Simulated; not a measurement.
# Ti2N2Br2, r2SCAN: a self-consistent calculation at fixed positions

Program: an electronic-structure code (development build), plane waves with its own PAW datasets. The cell is a slab in vacuum. It was generated, and needn't be a real material.

## Input

Lengths are in Å, energies in eV and positions fractional. Keys for the starting density, mixing and convergence are left out.

```yaml
crystal:
  lattice:
    - [3.955206, 0.0, 0.0]
    - [0.058008, 3.396945, 0.0]
    - [0.0, 0.0, 19.746986]
  atoms:
    - { symbol: Ti, position: [0.935274, 0.521751, 0.250448], spin: 1.0 }
    - { symbol: Ti, position: [0.450243, 0.037144, 0.173817], spin: 1.0 }
    - { symbol: "N", position: [0.953971, 0.105526, 0.189553], spin: 0.0 }
    - { symbol: "N", position: [0.47535, 0.509576, 0.248347], spin: 0.0 }
    - { symbol: Br, position: [0.965951, 0.999313, 0.356964], spin: 0.0 }
    - { symbol: Br, position: [0.484825, 0.506362, 0.076189], spin: 0.0 }
kpoints:
  mp_grid: { grid: [5, 5, 1], shift: [0.0, 0.0, 0.0] }
magnetization:
  spin_polarized: true
scf:
  occupations: { method: fermi_dirac }
hamiltonian:
  pseudopotentials: { kind: paw }
  xc: r2scan
basis:
  ecutwfc: 500
```

## Result

- Free energy: -11372.3655 eV per cell, -1895.3942 eV per atom (its zero depends on the PAW datasets)
- Energy extrapolated to zero smearing: -11372.3624 eV per cell
- Valence electrons: 48
- k-points at the start of the run: 13
- Spin: collinear, with every site's spin moment under 0.01 μB

Electrons near each atom are the smooth valence density's integral over a sphere (radii in Å: Ti 1.40, N 1.02, Br 1.40). The spheres may overlap, only waves up to 11 Å⁻¹ are summed, and the values aren't ionic charges.

| Atom | Electrons |
|---|---|
| Ti 1 | 11.69 |
| Ti 2 | 11.16 |
| N 3 | 5.03 |
| N 4 | 4.92 |
| Br 5 | 6.07 |
| Br 6 | 6.14 |

Long-wave Fourier components of the smooth valence density, as the integral over the cell of the density times exp(-iG·r), in electrons:

| h k l | d, Å | Re | Im |
|---|---|---|---|
| 0 0 1 | 19.747 | 9.06 | -40.4 |
| 0 0 2 | 9.873 | -23.8 | -11.5 |
| 0 0 3 | 6.582 | -8.55 | 10.2 |
| 0 0 4 | 4.937 | 4.66 | 6.44 |
| 1 0 0 | 3.955 | -0.46 | 1.81 |
| 0 0 5 | 3.949 | 7.59 | -3.76 |
| 1 0 1 | 3.878 | -6.33 | -3.14 |
| 1 0 -1 | 3.878 | -10.4 | -0.17 |
| 1 0 2 | 3.671 | -7.31 | 8.18 |
| 1 0 -2 | 3.671 | -2.54 | -13.1 |
| 0 1 0 | 3.397 | -0.95 | -2.75 |
| 1 0 3 | 3.390 | 4.17 | 7.99 |
| 1 0 -3 | 3.390 | 9.53 | -3.91 |
| 0 1 1 | 3.348 | -3.10 | -0.70 |

This state isn't known to be the ground state.
